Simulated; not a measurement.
# Li2P2H4O4, a composed functional: a self-consistent calculation at fixed positions

Program: an electronic-structure code (development build), plane waves with its own PAW datasets. The cell is strained, with displaced atoms. It was generated, and needn't be a real material.

## Input

Lengths are in Å, energies in eV and positions fractional. Keys for the starting density, mixing and convergence are left out.

```yaml
crystal:
  lattice:
    - [0.014687, 5.110022, -0.059558]
    - [4.751834, -2.542075, 0.039639]
    - [2.072615, 0.075355, -6.56743]
  atoms:
    - { symbol: Li, position: [0.274025, 0.008701, 0.993243] }
    - { symbol: Li, position: [0.734783, 0.989971, 0.99472] }
    - { symbol: P, position: [0.810751, 0.613513, 0.727342] }
    - { symbol: P, position: [0.198363, 0.381012, 0.271907] }
    - { symbol: H, position: [0.678402, 0.695042, 0.565129] }
    - { symbol: H, position: [0.988866, 0.337531, 0.419648] }
    - { symbol: H, position: [0.351408, 0.336913, 0.420589] }
    - { symbol: H, position: [0.0339, 0.686559, 0.591122] }
    - { symbol: O, position: [0.910193, 0.828211, 0.871172] }
    - { symbol: O, position: [0.078069, 0.172371, 0.14657] }
    - { symbol: O, position: [0.651279, 0.28535, 0.850843] }
    - { symbol: O, position: [0.361584, 0.709611, 0.163848] }
kpoints:
  mp_grid: { grid: [4, 4, 3], shift: [0.5, 0.0, 0.5] }
magnetization:
  spin_polarized: false
scf:
  occupations: { method: fermi_dirac }
  lower_state_search: "off"
hamiltonian:
  pseudopotentials: { kind: paw }
  xc:
    exchange: { pbe: { weight: 1.0, kappa: 0.665, mu: 0.1237 } }
    correlation: pbe
basis:
  ecutwfc: 420
```

## Result

- Free energy: -4183.5205 eV per cell, -348.6267 eV per atom (its zero depends on the PAW datasets)
- Energy extrapolated to zero smearing: -4183.5205 eV per cell
- Valence electrons: 44
- k-points at the start of the run: 24
- Spin: not polarised

Electrons near each atom are the smooth valence density's integral over a sphere (radii in Å: Li 1.40, P 1.39, H 0.66, O 0.95). The spheres may overlap, only waves up to 11 Å⁻¹ are summed, and the values aren't ionic charges.

| Atom | Electrons |
|---|---|
| Li 1 | 3.65 |
| Li 2 | 3.95 |
| P 3 | 7.27 |
| P 4 | 8.01 |
| H 5 | 0.76 |
| H 6 | 0.82 |
| H 7 | 0.82 |
| H 8 | 0.86 |
| O 9 | 5.77 |
| O 10 | 5.88 |
| O 11 | 5.87 |
| O 12 | 5.89 |

Long-wave Fourier components of the smooth valence density, as its integral over the cell times exp(-iG·r), in electrons:

| h k l | d, Å | Re | Im |
|---|---|---|---|
| 0 0 1 | 6.570 | 14.7 | -0.59 |
| 0 1 0 | 4.542 | 1.22 | 0.02 |
| 1 -1 0 | 4.455 | 4.98 | 0.70 |
| 1 0 0 | 4.450 | 4.98 | 0.52 |
| 0 1 1 | 4.402 | 4.54 | 0.25 |
| 1 0 1 | 4.006 | -15.2 | 1.16 |
| 1 -1 -1 | 3.927 | -15.2 | 0.53 |
| 1 -1 1 | 3.487 | 15.8 | -0.73 |
| 1 0 -1 | 3.430 | 15.2 | 0.67 |
| 0 1 -1 | 3.303 | 9.62 | -0.34 |
| 0 0 2 | 3.285 | -3.41 | 0.84 |
| 0 1 2 | 3.146 | 8.92 | 0.52 |
| 1 0 2 | 2.881 | -9.37 | 0.90 |
| 1 -1 -2 | 2.821 | -8.82 | -0.99 |

This state isn't known to be the ground state.
